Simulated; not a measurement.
# NaBa2ReO6, r2SCAN: a self-consistent calculation at fixed positions

Program: an electronic-structure code (development build), plane waves with its own PAW datasets. The cell is disordered. It was generated, and needn't be a real material.

## Input

Lengths are in Å, energies in eV and positions fractional. Keys for the starting density, mixing and convergence are left out.

```yaml
crystal:
  lattice:
    - [5.844709, -0.662172, -0.023612]
    - [0.632209, 4.51964, 1.097968]
    - [0.65997, -0.61288, 5.498892]
  atoms:
    - { symbol: Na, position: [0.782252, 0.294622, 0.075614] }
    - { symbol: Ba, position: [0.369441, 0.639872, 0.312903] }
    - { symbol: Ba, position: [0.063825, 0.834379, 0.820198] }
    - { symbol: Re, position: [0.515079, 0.175857, 0.719055] }
    - { symbol: O, position: [0.091502, 0.216028, 0.345647] }
    - { symbol: O, position: [0.936454, 0.592889, 0.299082] }
    - { symbol: O, position: [0.541806, 0.708044, 0.713108] }
    - { symbol: O, position: [0.434239, 0.148278, 0.241492] }
    - { symbol: O, position: [0.828854, 0.294246, 0.475444] }
    - { symbol: O, position: [0.272109, 0.284439, 0.026326] }
kpoints:
  mp_grid: { grid: [3, 4, 4], shift: [0.0, 0.5, 0.0] }
magnetization:
  spin_polarized: false
scf:
  occupations: { method: fermi_dirac }
  lower_state_search: "off"
hamiltonian:
  pseudopotentials: { kind: paw }
  xc: r2scan
basis:
  ecutwfc: 500
```

## Result

- Free energy: -27696.8425 eV per cell, -2769.6843 eV per atom (its zero depends on the PAW datasets)
- Energy extrapolated to zero smearing: -27696.7260 eV per cell
- Valence electrons: 80
- k-points at the start of the run: 24
- Spin: not polarised

Electrons near each atom are the smooth valence density's integral over a sphere (radii in Å: Na 1.40, Ba 1.40, Re 1.40, O 0.95). The spheres may overlap, only waves up to 11 Å⁻¹ are summed, and the values aren't ionic charges.

| Atom | Electrons |
|---|---|
| Na 1 | 8.56 |
| Ba 2 | 7.58 |
| Ba 3 | 7.39 |
| Re 4 | 13.35 |
| O 5 | 5.48 |
| O 6 | 5.52 |
| O 7 | 5.55 |
| O 8 | 5.59 |
| O 9 | 5.52 |
| O 10 | 5.55 |

Long-wave Fourier components of the smooth valence density, as the integral over the cell of the density times exp(-iG·r), in electrons:

| h k l | d, Å | Re | Im |
|---|---|---|---|
| 1 0 0 | 5.835 | -8.17 | -1.30 |
| 0 0 1 | 5.474 | -0.93 | -3.59 |
| 0 1 0 | 4.647 | -1.93 | -19.1 |
| 1 0 1 | 4.265 | -2.49 | -13.7 |
| 0 1 1 | 3.814 | -5.20 | 6.12 |
| 1 0 -1 | 3.766 | 3.61 | 9.90 |
| 1 1 0 | 3.647 | -0.80 | 0.50 |
| 1 -1 0 | 3.623 | -9.89 | -8.43 |
| 1 1 1 | 3.336 | -7.61 | 8.03 |
| 0 1 -1 | 3.322 | 6.79 | -12.2 |
| 1 -1 -1 | 3.066 | -2.25 | -6.65 |
| 1 -1 1 | 2.978 | 5.67 | -1.51 |
| 2 0 0 | 2.917 | 8.61 | 6.89 |
| 1 1 -1 | 2.804 | 7.06 | 1.15 |

This state isn't known to be the ground state.
